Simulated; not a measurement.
# Hg2NdBe2, PBE: a self-consistent calculation at fixed positions

Program: an electronic-structure code (development build), plane waves with its own PAW datasets. The cell is a known structure type with other elements put in, then strained and with its atoms displaced. It was generated, and needn't be a real material.

## Input

Lengths are in Å, energies in eV and positions fractional. Keys for the starting density, mixing and convergence are left out.

```yaml
crystal:
  lattice:
    - [0.04417, 4.143391, 0.070958]
    - [4.267178, 0.04417, 0.003049]
    - [2.152087, 2.010287, -4.822642]
  atoms:
    - { symbol: Hg, position: [0.772051, 0.262723, 0.463977] }
    - { symbol: Hg, position: [0.201399, 0.69407, 0.580814] }
    - { symbol: Nd, position: [0.01868, 0.998196, 0.991776] }
    - { symbol: Be, position: [0.350898, 0.370451, 0.246247] }
    - { symbol: Be, position: [0.644865, 0.68877, 0.694833] }
kpoints:
  mp_grid: { grid: [5, 5, 4], shift: [0.0, 0.0, 0.0] }
magnetization:
  spin_polarized: false
scf:
  occupations: { method: fermi_dirac }
  lower_state_search: "off"
hamiltonian:
  pseudopotentials: { kind: paw }
  xc: pbe
basis:
  ecutwfc: 420
```

## Result

- Free energy: -35140.4735 eV per cell, -7028.0947 eV per atom (its zero depends on the PAW datasets)
- Energy extrapolated to zero smearing: -35140.1777 eV per cell
- Valence electrons: 58
- k-points at the start of the run: 51
- Spin: not polarised

Electrons near each atom are the smooth valence density's integral over a sphere (radii in Å: Hg 1.40, Nd 1.40, Be 1.31). The spheres may overlap, only waves up to 11 Å⁻¹ are summed, and the values aren't ionic charges.

| Atom | Electrons |
|---|---|
| Hg 1 | 18.97 |
| Hg 2 | 19.01 |
| Nd 3 | 11.56 |
| Be 4 | 1.93 |
| Be 5 | 2.52 |

Long-wave Fourier components of the smooth valence density, as its integral over the cell times exp(-iG·r), in electrons:

| h k l | d, Å | Re | Im |
|---|---|---|---|
| 0 0 1 | 4.857 | -20.7 | 4.80 |
| 0 1 0 | 3.908 | 1.18 | -0.54 |
| 0 1 1 | 3.905 | 2.54 | 0.57 |
| 1 0 0 | 3.857 | 13.8 | -0.45 |
| 1 0 1 | 3.763 | 11.3 | -1.11 |
| 1 1 1 | 3.003 | -17.2 | -2.31 |
| 1 -1 0 | 2.941 | -17.2 | 0.73 |
| 1 0 -1 | 2.594 | -5.91 | -3.66 |
| 1 1 0 | 2.584 | 24.0 | 3.72 |
| 0 1 -1 | 2.581 | 17.2 | 2.78 |
| 0 1 2 | 2.578 | 16.3 | -0.87 |
| 1 -1 -1 | 2.542 | 24.7 | 0.78 |
| 1 1 2 | 2.526 | 25.2 | -1.23 |
| 1 0 2 | 2.510 | -4.58 | 2.14 |

This state isn't known to be the ground state.
